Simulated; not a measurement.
# Na8O16Cr4, PBE: a self-consistent calculation at fixed positions

Program: an electronic-structure code (development build), plane waves with its own PAW datasets. The cell is a slab in vacuum. It was generated, and needn't be a real material.

## Input

Lengths are in Å, energies in eV and positions fractional. Keys for the starting density, mixing and convergence are left out.

```yaml
crystal:
  lattice:
    - [9.226527, 0.0, 0.0]
    - [-1.414756, 5.463392, 0.0]
    - [0.0, 0.0, 24.29151747]
  atoms:
    - { symbol: Na, position: [0.504745, 0.61425, 0.45786129] }
    - { symbol: Na, position: [0.808131, 0.294824, 0.62612] }
    - { symbol: Na, position: [0.028344, 0.931504, 0.48153323] }
    - { symbol: Na, position: [0.365036, 0.652092, 0.64783354] }
    - { symbol: O, position: [0.350875, 0.743215, 0.37740988] }
    - { symbol: O, position: [0.667207, 0.44655, 0.54999761] }
    - { symbol: O, position: [0.843833, 0.103637, 0.38539379] }
    - { symbol: O, position: [0.172252, 0.784242, 0.5545945] }
    - { symbol: O, position: [0.031314, 0.464605, 0.47894385] }
    - { symbol: O, position: [0.366339, 0.192998, 0.65008361] }
    - { symbol: O, position: [0.503543, 0.031275, 0.454696] }
    - { symbol: O, position: [0.821913, 0.769837, 0.6255545] }
    - { symbol: O, position: [0.734919, 0.609133, 0.41165361] }
    - { symbol: O, position: [0.041832, 0.287991, 0.58466844] }
    - { symbol: O, position: [0.223596, 0.080805, 0.41328834] }
    - { symbol: O, position: [0.544029, 0.810187, 0.58801453] }
    - { symbol: O, position: [0.481916, 0.219922, 0.35393885] }
    - { symbol: O, position: [0.812291, 0.937941, 0.52323033] }
    - { symbol: O, position: [0.976896, 0.716375, 0.34991639] }
    - { symbol: O, position: [0.304376, 0.433912, 0.52025702] }
    - { symbol: Na, position: [0.100374, 0.418049, 0.37908851] }
    - { symbol: Na, position: [0.410462, 0.087641, 0.55308254] }
    - { symbol: Na, position: [0.758863, 0.269055, 0.46779987] }
    - { symbol: Na, position: [0.084377, 0.966473, 0.637418] }
    - { symbol: Cr, position: [0.377415, 0.011432, 0.3991197] }
    - { symbol: Cr, position: [0.707285, 0.74886, 0.57708559] }
    - { symbol: Cr, position: [0.829695, 0.81258, 0.36443325] }
    - { symbol: Cr, position: [0.143765, 0.50828, 0.53310864] }
kpoints:
  mp_grid: { grid: [2, 4, 1], shift: [0.5, 0.0, 0.0] }
magnetization:
  spin_polarized: false
scf:
  occupations: { method: fermi_dirac }
  lower_state_search: "off"
hamiltonian:
  pseudopotentials: { kind: paw }
  xc: pbe
efield:
  axis: 3
  dipole_correction: true
  amplitude: 0.25
basis:
  ecutwfc: 420
```

## Result

- Free energy: -34486.5544 eV per cell, -1231.6627 eV per atom (its zero depends on the PAW datasets)
- Energy extrapolated to zero smearing: -34486.3616 eV per cell
- Valence electrons: 224
- k-points at the start of the run: 4
- Spin: not polarised

Electrons near each atom are the smooth valence density's integral over a sphere (radii in Å: Na 1.40, O 0.95, Cr 1.40). The spheres may overlap, only waves up to 11 Å⁻¹ are summed, and the values aren't ionic charges.

| Atom | Electrons |
|---|---|
| Na 1 | 8.25 |
| Na 2 | 8.17 |
| Na 3 | 8.27 |
| Na 4 | 8.21 |
| O 5 | 5.77 |
| O 6 | 5.56 |
| O 7 | 5.60 |
| O 8 | 5.75 |
| O 9 | 5.67 |
| O 10 | 5.35 |
| O 11 | 5.62 |
| O 12 | 5.78 |
| O 13 | 5.58 |
| O 14 | 5.55 |
| O 15 | 5.74 |
| O 16 | 5.69 |
| O 17 | 5.53 |
| O 18 | 5.55 |
| O 19 | 5.65 |
| O 20 | 5.63 |
| Na 21 | 8.19 |
| Na 22 | 8.27 |
| Na 23 | 8.30 |
| Na 24 | 8.24 |
| Cr 25 | 16.76 |
| Cr 26 | 16.24 |
| Cr 27 | 15.45 |
| Cr 28 | 16.33 |

Long-wave Fourier components of the smooth valence density, as its integral over the cell times exp(-iG·r), in electrons:

| h k l | d, Å | Re | Im |
|---|---|---|---|
| 0 0 1 | 24.291 | -184 | -3.32 |
| 0 0 2 | 12.146 | 88.0 | 3.17 |
| 1 0 0 | 8.932 | 4.61 | -0.38 |
| 1 0 1 | 8.383 | -1.65 | -2.07 |
| 1 0 -1 | 8.383 | -5.10 | 2.48 |
| 0 0 3 | 8.097 | 7.30 | 1.87 |
| 1 0 2 | 7.196 | 1.75 | -0.04 |
| 1 0 -2 | 7.196 | -0.35 | -1.04 |
| 0 0 4 | 6.073 | -54.2 | -10.3 |
| 1 0 3 | 5.999 | -6.02 | 7.81 |
| 1 0 -3 | 5.999 | 7.65 | -2.27 |
| 0 1 0 | 5.463 | 9.89 | 19.5 |
| 0 1 1 | 5.330 | -4.72 | -21.0 |
| 0 1 -1 | 5.330 | -6.30 | -7.65 |

This state isn't known to be the ground state.
